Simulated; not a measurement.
# C2Rb2Pd, a composed functional: a self-consistent calculation at fixed positions

Program: an electronic-structure code (development build), plane waves with its own PAW datasets. The cell is strained, with displaced atoms. It was generated, and needn't be a real material.

## Input

Lengths are in Å, energies in eV and positions fractional. Keys for the starting density, mixing and convergence are left out.

```yaml
crystal:
  lattice:
    - [2.611192, 4.563776, -0.099469]
    - [-2.398213, 4.440812, -0.037326]
    - [-0.061339, -0.077957, 5.218353]
  atoms:
    - { symbol: C, position: [0.003503, 0.994079, 0.380431] }
    - { symbol: C, position: [0.006069, 0.001764, 0.621925] }
    - { symbol: Rb, position: [0.328031, 0.332746, 0.274868] }
    - { symbol: Rb, position: [0.673542, 0.661721, 0.722449] }
    - { symbol: Pd, position: [0.998362, 0.00287, 0.996227], spin: 1.0 }
kpoints:
  mp_grid: { grid: [2, 3, 2], shift: [0, 0, 0] }
magnetization:
  spin_polarized: true
scf:
  occupations: { method: fermi_dirac }
hamiltonian:
  pseudopotentials: { kind: paw }
  xc: { preset: r2scan0, exx: 0.365 }
basis:
  ecutwfc: 500
```

## Result

The hybrid ran on the mesh above. Its free energy and density were then corrected to a 4×4×4 mesh, by adding the change that an r2SCAN run showed between the two meshes.

- Free energy: -14042.5253 eV per cell, -2808.5051 eV per atom (its zero depends on the PAW datasets)
- Valence electrons: 44
- k-points at the start of the run: 8
- Spin: collinear, with every site's spin moment under 0.01 μB

Electrons near each atom are the smooth valence density's integral over a sphere (radii in Å: C 1.06, Rb 1.40, Pd 1.40). The spheres may overlap, only waves up to 11 Å⁻¹ are summed, and the values aren't ionic charges.

| Atom | Electrons |
|---|---|
| C 1 | 4.32 |
| C 2 | 4.35 |
| Rb 3 | 7.50 |
| Rb 4 | 7.50 |
| Pd 5 | 17.75 |

Long-wave Fourier components of the smooth valence density, as its integral over the cell times exp(-iG·r), in electrons:

| h k l | d, Å | Re | Im |
|---|---|---|---|
| 0 0 1 | 5.215 | 8.41 | 0.39 |
| 1 1 0 | 4.497 | 15.0 | -0.30 |
| 1 0 0 | 4.464 | 15.6 | -0.02 |
| 0 1 0 | 4.287 | 14.9 | -0.28 |
| 1 1 -1 | 3.456 | 1.45 | -0.40 |
| 1 0 -1 | 3.452 | 18.3 | -0.21 |
| 1 1 1 | 3.357 | 17.9 | 0.47 |
| 1 0 1 | 3.334 | 1.32 | 0.54 |
| 0 1 1 | 3.321 | 1.68 | -0.14 |
| 0 1 -1 | 3.302 | 17.5 | -0.53 |
| 2 1 0 | 2.627 | 21.1 | -0.11 |
| 0 0 2 | 2.608 | 4.26 | 0.40 |
| 1 2 0 | 2.519 | 19.9 | -0.08 |
| 1 -1 0 | 2.502 | 19.7 | -0.02 |

This state isn't known to be the ground state.
